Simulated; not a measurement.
# Re8Ru4, a composed functional: a self-consistent calculation at fixed positions

Program: an electronic-structure code (development build), plane waves with its own PAW datasets. The cell is a known structure type with other elements put in, at an estimated volume. It was generated, and needn't be a real material.

## Input

Lengths are in Å, energies in eV and positions fractional. Keys for the starting density, mixing and convergence are left out.

```yaml
crystal:
  lattice:
    - [6.325802, 0.0, 0.0]
    - [0.0, 3.881911, 0.0]
    - [0.0, 0.0, 7.318632]
  atoms:
    - { symbol: Re, position: [0.043, 0.25, 0.174] }
    - { symbol: Re, position: [0.457, 0.75, 0.674] }
    - { symbol: Re, position: [0.543, 0.25, 0.326] }
    - { symbol: Re, position: [0.957, 0.75, 0.826] }
    - { symbol: Ru, position: [0.26029, 0.25, 0.88863] }
    - { symbol: Ru, position: [0.23971, 0.75, 0.38863] }
    - { symbol: Ru, position: [0.76029, 0.25, 0.61137] }
    - { symbol: Ru, position: [0.73971, 0.75, 0.11137] }
    - { symbol: Re, position: [0.646, 0.25, 0.9135] }
    - { symbol: Re, position: [0.854, 0.75, 0.4135] }
    - { symbol: Re, position: [0.146, 0.25, 0.5865] }
    - { symbol: Re, position: [0.354, 0.75, 0.0865] }
kpoints:
  mp_grid: { grid: [3, 5, 3], shift: [0.5, 0.5, 0.0] }
magnetization:
  spin_polarized: false
scf:
  occupations: { method: fermi_dirac }
  lower_state_search: "off"
hamiltonian:
  pseudopotentials: { kind: paw }
  xc: { exchange: { pbe: 0.71, rpw86: 0.29 }, correlation: pbe }
basis:
  ecutwfc: 420
```

## Result

- Free energy: -110674.4304 eV per cell, -9222.8692 eV per atom (its zero depends on the PAW datasets)
- Energy extrapolated to zero smearing: -110674.2547 eV per cell
- Valence electrons: 184
- k-points at the start of the run: 12
- Spin: not polarised

Electrons near each atom are the smooth valence density's integral over a sphere (radii in Å: Re 1.40, Ru 1.40). The spheres may overlap, only waves up to 11 Å⁻¹ are summed, and the values aren't ionic charges.

| Atom | Electrons |
|---|---|
| Re 1 | 13.63 |
| Re 2 | 13.63 |
| Re 3 | 13.63 |
| Re 4 | 13.63 |
| Ru 5 | 15.98 |
| Ru 6 | 15.98 |
| Ru 7 | 15.98 |
| Ru 8 | 15.98 |
| Re 9 | 14.10 |
| Re 10 | 14.10 |
| Re 11 | 14.10 |
| Re 12 | 14.10 |

Long-wave Fourier components of the smooth valence density, as its integral over the cell times exp(-iG·r), in electrons:

| h k l | d, Å | Re | Im |
|---|---|---|---|
| 1 0 1 | 4.786 | -6.15 | 0.00 |
| 1 0 -1 | 4.786 | -6.15 | 0.00 |
| 0 0 2 | 3.659 | 3.25 | 0.00 |
| 0 1 1 | 3.429 | 14.0 | 0.00 |
| 0 1 -1 | 3.429 | -14.0 | 0.00 |
| 1 0 2 | 3.167 | 7.76 | 0.00 |
| 1 0 -2 | 3.167 | -7.76 | 0.00 |
| 2 0 0 | 3.163 | -19.5 | 0.00 |
| 1 1 1 | 3.015 | -11.3 | 0.00 |
| 1 1 -1 | 3.015 | -11.3 | 0.00 |
| 1 -1 1 | 3.015 | 11.3 | 0.00 |
| 1 -1 -1 | 3.015 | 11.3 | 0.00 |
| 2 0 1 | 2.903 | -1.81 | 0.00 |
| 2 0 -1 | 2.903 | 1.81 | 0.00 |

This state isn't known to be the ground state.
